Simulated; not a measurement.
# Pr2Ti2Ge2, a composed functional: a self-consistent calculation at fixed positions

Program: an electronic-structure code (development build), plane waves with its own PAW datasets. The cell is a known structure type with other elements put in, at an estimated volume. It was generated, and needn't be a real material.

## Input

Lengths are in Å, energies in eV and positions fractional. Keys for the starting density, mixing and convergence are left out.

```yaml
crystal:
  lattice:
    - [0.0, 4.24255956, 0.0]
    - [4.24255956, 0.0, 0.0]
    - [2.12127978, 2.12127978, -7.30184226]
  atoms:
    - { symbol: Pr, position: [0.5829, 0.5829, 0.8342] }
    - { symbol: Pr, position: [0.3329, 0.8329, 0.3342] }
    - { symbol: Ti, position: [0.1686, 0.1686, 0.6628] }
    - { symbol: Ti, position: [0.9186, 0.4186, 0.1628] }
    - { symbol: Ge, position: [0.0, 0.0, 0.0] }
    - { symbol: Ge, position: [0.75, 0.25, 0.5] }
kpoints:
  mp_grid: { grid: [5, 5, 3], shift: [0.0, 0.0, 0.0] }
magnetization:
  spin_polarized: false
scf:
  occupations: { method: fermi_dirac }
  lower_state_search: "off"
hamiltonian:
  pseudopotentials: { kind: paw }
  xc: { exchange: { rpbe: 0.9, b88: 0.1 }, correlation: pbe }
basis:
  ecutwfc: 420
```

## Result

- Free energy: -27503.4703 eV per cell, -4583.9117 eV per atom (its zero depends on the PAW datasets)
- Energy extrapolated to zero smearing: -27503.0204 eV per cell
- Valence electrons: 78
- k-points at the start of the run: 24
- Spin: not polarised

Electrons near each atom are the smooth valence density's integral over a sphere (radii in Å: Pr 1.40, Ti 1.40, Ge 1.40). The spheres may overlap, only waves up to 11 Å⁻¹ are summed, and the values aren't ionic charges.

| Atom | Electrons |
|---|---|
| Pr 1 | 10.45 |
| Pr 2 | 10.45 |
| Ti 3 | 11.08 |
| Ti 4 | 11.08 |
| Ge 5 | 13.35 |
| Ge 6 | 13.35 |

Long-wave Fourier components of the smooth valence density, as its integral over the cell times exp(-iG·r), in electrons:

| h k l | d, Å | Re | Im |
|---|---|---|---|
| 0 1 0 | 4.074 | 4.89 | -12.6 |
| 0 1 1 | 4.074 | 4.89 | 12.6 |
| 1 0 0 | 4.074 | 12.6 | 4.89 |
| 1 0 1 | 4.074 | 12.6 | -4.89 |
| 0 0 2 | 3.651 | 6.86 | -2.58 |
| 0 1 2 | 3.198 | -3.95 | -8.72 |
| 0 1 -1 | 3.198 | -3.95 | 8.72 |
| 1 0 2 | 3.198 | 8.72 | -3.95 |
| 1 0 -1 | 3.198 | 8.72 | 3.95 |
| 1 1 0 | 2.775 | 16.5 | -20.1 |
| 1 1 2 | 2.775 | 16.5 | 20.1 |
| 1 -1 1 | 2.775 | 16.5 | 20.1 |
| 1 -1 -1 | 2.775 | 16.5 | -20.1 |
| 0 1 3 | 2.406 | 21.8 | 8.04 |

This state isn't known to be the ground state.
